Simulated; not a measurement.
# B8As8Mg, a composed functional: a self-consistent calculation at fixed positions

Program: an electronic-structure code (development build), plane waves with its own PAW datasets. The cell is a crystal's, with a point defect. It was generated, and needn't be a real material.

## Input

Lengths are in Å, energies in eV and positions fractional. Keys for the starting density, mixing and convergence are left out.

```yaml
crystal:
  lattice:
    - [-2.737439, 5.296632, 2.481837]
    - [5.492805, -0.121351, 5.224303]
    - [5.291253, 5.164719, 0.080201]
  atoms:
    - { symbol: B, position: [0.994972, 0.00411, 0.997467] }
    - { symbol: B, position: [0.991411, 0.999905, 0.503606] }
    - { symbol: B, position: [0.992578, 0.500833, 0.006975] }
    - { symbol: B, position: [0.003486, 0.497306, 0.506598] }
    - { symbol: B, position: [0.49435, 0.747616, 0.00477] }
    - { symbol: B, position: [0.501662, 0.753342, 0.497358] }
    - { symbol: B, position: [0.516099, 0.249316, 0.991678] }
    - { symbol: B, position: [0.505689, 0.244799, 0.511427] }
    - { symbol: As, position: [0.118759, 0.183054, 0.129044] }
    - { symbol: As, position: [0.119061, 0.196217, 0.619028] }
    - { symbol: As, position: [0.125192, 0.68387, 0.122188] }
    - { symbol: As, position: [0.117378, 0.679033, 0.628629] }
    - { symbol: As, position: [0.629295, 0.937612, 0.133562] }
    - { symbol: As, position: [0.621101, 0.929567, 0.633238] }
    - { symbol: As, position: [0.623372, 0.439871, 0.127774] }
    - { symbol: As, position: [0.620481, 0.422977, 0.634874] }
    - { symbol: Mg, position: [0.878222, 0.809996, 0.350999] }
kpoints:
  mp_grid: { grid: [3, 3, 3], shift: [0.0, 0.0, 0.5] }
magnetization:
  spin_polarized: false
scf:
  occupations: { method: fermi_dirac }
  lower_state_search: "off"
hamiltonian:
  pseudopotentials: { kind: paw }
  xc: { exchange: { slater: 0.51, pbe: 0.49 }, correlation: lyp }
basis:
  ecutwfc: 420
```

## Result

- Free energy: -41464.6113 eV per cell, -2439.0948 eV per atom (its zero depends on the PAW datasets)
- Energy extrapolated to zero smearing: -41464.5214 eV per cell
- Valence electrons: 154
- k-points at the start of the run: 14
- Spin: not polarised

Electrons near each atom are the smooth valence density's integral over a sphere (radii in Å: B 1.15, As 1.40, Mg 1.40). The spheres may overlap, only waves up to 11 Å⁻¹ are summed, and the values aren't ionic charges.

| Atom | Electrons |
|---|---|
| B 1 | 2.66 |
| B 2 | 2.57 |
| B 3 | 2.52 |
| B 4 | 2.63 |
| B 5 | 2.50 |
| B 6 | 2.60 |
| B 7 | 2.49 |
| B 8 | 2.49 |
| As 9 | 14.11 |
| As 10 | 14.05 |
| As 11 | 14.15 |
| As 12 | 14.11 |
| As 13 | 14.23 |
| As 14 | 14.14 |
| As 15 | 14.06 |
| As 16 | 14.20 |
| Mg 17 | 9.69 |

Long-wave Fourier components of the smooth valence density, as its integral over the cell times exp(-iG·r), in electrons:

| h k l | d, Å | Re | Im |
|---|---|---|---|
| 0 1 1 | 6.449 | 5.18 | -7.48 |
| 0 1 0 | 6.313 | 2.33 | 7.39 |
| 1 0 0 | 6.033 | 7.24 | 7.54 |
| 0 0 1 | 5.931 | -5.04 | -6.72 |
| 1 0 1 | 5.258 | 0.61 | -8.58 |
| 1 -1 0 | 4.996 | 6.78 | -1.69 |
| 1 1 1 | 4.752 | 8.81 | -2.81 |
| 1 -1 -1 | 4.126 | -2.27 | 8.35 |
| 1 1 0 | 3.920 | -3.29 | 8.38 |
| 0 2 1 | 3.784 | 7.74 | -2.86 |
| 1 0 -1 | 3.636 | -7.59 | 2.48 |
| 1 -1 1 | 3.575 | -5.71 | -6.21 |
| 0 1 2 | 3.539 | -8.67 | 1.21 |
| 1 1 2 | 3.528 | -4.31 | -4.82 |

This state isn't known to be the ground state.
